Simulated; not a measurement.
# CoS2H, HSE06: a self-consistent calculation at fixed positions

Program: an electronic-structure code (development build), plane waves with its own PAW datasets. The cell is a known structure type with other elements put in, then strained and with its atoms displaced. It was generated, and needn't be a real material.

## Input

Lengths are in Å, energies in eV and positions fractional. Keys for the starting density, mixing and convergence are left out.

```yaml
crystal:
  lattice:
    - [3.277121, -0.025409, -0.014717]
    - [-1.660565, 2.898442, 0.010119]
    - [-1.668849, 0.979588, 5.497893]
  atoms:
    - { symbol: Co, position: [0.032738, 0.962081, 0.020956], spin: 3.0 }
    - { symbol: S, position: [0.398914, 0.558596, 0.197979] }
    - { symbol: S, position: [0.578947, 0.433898, 0.771352] }
    - { symbol: H, position: [0.419977, 0.459927, 0.479083] }
kpoints:
  mp_grid: { grid: [4, 4, 2], shift: [0, 0, 0] }
magnetization:
  spin_polarized: true
scf:
  occupations: { method: fermi_dirac }
hamiltonian:
  pseudopotentials: { kind: paw }
  xc: hse06
basis:
  ecutwfc: 420
```

## Result

The hybrid ran on the mesh above. Its free energy and density were then corrected to a 6×6×4 mesh, by adding the change that a PBE run showed between the two meshes.

- Free energy: -6945.7569 eV per cell, -1736.4392 eV per atom (its zero depends on the PAW datasets)
- Valence electrons: 30
- k-points at the start of the run: 20
- Spin: collinear, with every site's spin moment under 0.01 μB

Electrons near each atom are the smooth valence density's integral over a sphere (radii in Å: Co 1.39, S 1.32, H 0.66). The spheres may overlap, only waves up to 11 Å⁻¹ are summed, and the values aren't ionic charges.

| Atom | Electrons |
|---|---|
| Co 1 | 17.51 |
| S 2 | 5.81 |
| S 3 | 5.50 |
| H 4 | 0.67 |

Long-wave Fourier components of the smooth valence density, as its integral over the cell times exp(-iG·r), in electrons:

| h k l | d, Å | Re | Im |
|---|---|---|---|
| 0 0 1 | 5.489 | 16.5 | -1.87 |
| 0 1 0 | 2.841 | 6.96 | 2.66 |
| 1 -1 -1 | 2.830 | 7.96 | -3.65 |
| 1 0 0 | 2.787 | 7.51 | -3.03 |
| 0 0 2 | 2.745 | 8.13 | -3.76 |
| 0 1 1 | 2.725 | 13.1 | 1.54 |
| 1 -1 0 | 2.702 | 13.7 | -4.90 |
| 1 0 -1 | 2.683 | 13.7 | -0.71 |
| 1 -1 -2 | 2.363 | 8.50 | -1.63 |
| 0 1 -1 | 2.361 | 8.83 | 4.14 |
| 1 0 1 | 2.325 | 8.44 | -3.68 |
| 0 1 2 | 2.172 | 12.1 | 0.00 |
| 1 -1 1 | 2.154 | 10.1 | -5.52 |
| 1 0 -2 | 2.154 | 11.9 | 0.24 |

This state isn't known to be the ground state. A hybrid can settle in a wrong state on a partly filled d or f shell, so these values are doubtful.
